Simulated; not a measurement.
# O6Li2I2, PBE: a self-consistent calculation at fixed positions

Program: an electronic-structure code (development build), plane waves with its own PAW datasets. The cell is strained, with displaced atoms. It was generated, and needn't be a real material.

## Input

Lengths are in Å, energies in eV and positions fractional. Keys for the starting density, mixing and convergence are left out.

```yaml
crystal:
  lattice:
    - [5.522932, 0.008761, -0.004212]
    - [-2.753878, 4.799825, 0.01326]
    - [-0.003975, 0.012156, 5.220982]
  atoms:
    - { symbol: O, position: [0.337256, 0.070995, 0.902741] }
    - { symbol: O, position: [0.234571, 0.331355, 0.409838] }
    - { symbol: O, position: [0.906477, 0.240789, 0.923056] }
    - { symbol: O, position: [0.655973, 0.910445, 0.41298] }
    - { symbol: O, position: [0.76718, 0.661958, 0.891868] }
    - { symbol: O, position: [0.094832, 0.741805, 0.416267] }
    - { symbol: Li, position: [0.014269, 0.01626, 0.644926] }
    - { symbol: Li, position: [0.995256, 0.006073, 0.15749] }
    - { symbol: I, position: [0.322659, 0.673701, 0.254929] }
    - { symbol: I, position: [0.664392, 0.333438, 0.754082] }
kpoints:
  mp_grid: { grid: [4, 4, 4], shift: [0.5, 0.5, 0.0] }
magnetization:
  spin_polarized: false
scf:
  occupations: { method: methfessel_paxton, width: 0.0522 }
  lower_state_search: "off"
hamiltonian:
  pseudopotentials: { kind: paw }
  xc: pbe
basis:
  ecutwfc: 420
```

## Result

- Free energy: -18833.7238 eV per cell, -1883.3724 eV per atom (its zero depends on the PAW datasets)
- Energy extrapolated to zero smearing: -18833.7238 eV per cell
- Valence electrons: 76
- k-points at the start of the run: 32
- Spin: not polarised

Electrons near each atom are the smooth valence density's integral over a sphere (radii in Å: O 0.95, Li 1.40, I 1.40). The spheres may overlap, only waves up to 11 Å⁻¹ are summed, and the values aren't ionic charges.

| Atom | Electrons |
|---|---|
| O 1 | 5.72 |
| O 2 | 5.70 |
| O 3 | 5.70 |
| O 4 | 5.71 |
| O 5 | 5.77 |
| O 6 | 5.86 |
| Li 7 | 3.24 |
| Li 8 | 3.17 |
| I 9 | 16.13 |
| I 10 | 15.97 |

Long-wave Fourier components of the smooth valence density, as the integral over the cell of the density times exp(-iG·r), in electrons:

| h k l | d, Å | Re | Im |
|---|---|---|---|
| 0 0 1 | 5.221 | -0.68 | 0.50 |
| 0 1 0 | 4.804 | -3.98 | 0.34 |
| 1 0 0 | 4.795 | -3.63 | -0.80 |
| 1 -1 0 | 4.782 | -7.51 | -0.48 |
| 0 1 1 | 3.543 | 22.4 | -6.29 |
| 1 0 1 | 3.533 | -22.8 | 5.42 |
| 1 -1 -1 | 3.533 | -23.9 | -7.58 |
| 1 0 -1 | 3.530 | 23.3 | 7.40 |
| 0 1 -1 | 3.527 | -21.4 | -5.83 |
| 1 -1 1 | 3.520 | 23.0 | -4.67 |
| 1 1 0 | 2.774 | 11.5 | -0.50 |
| 1 -2 0 | 2.767 | 10.6 | 2.82 |
| 2 -1 0 | 2.761 | 12.8 | 2.35 |
| 0 0 2 | 2.611 | -8.52 | 19.4 |

This state isn't known to be the ground state.
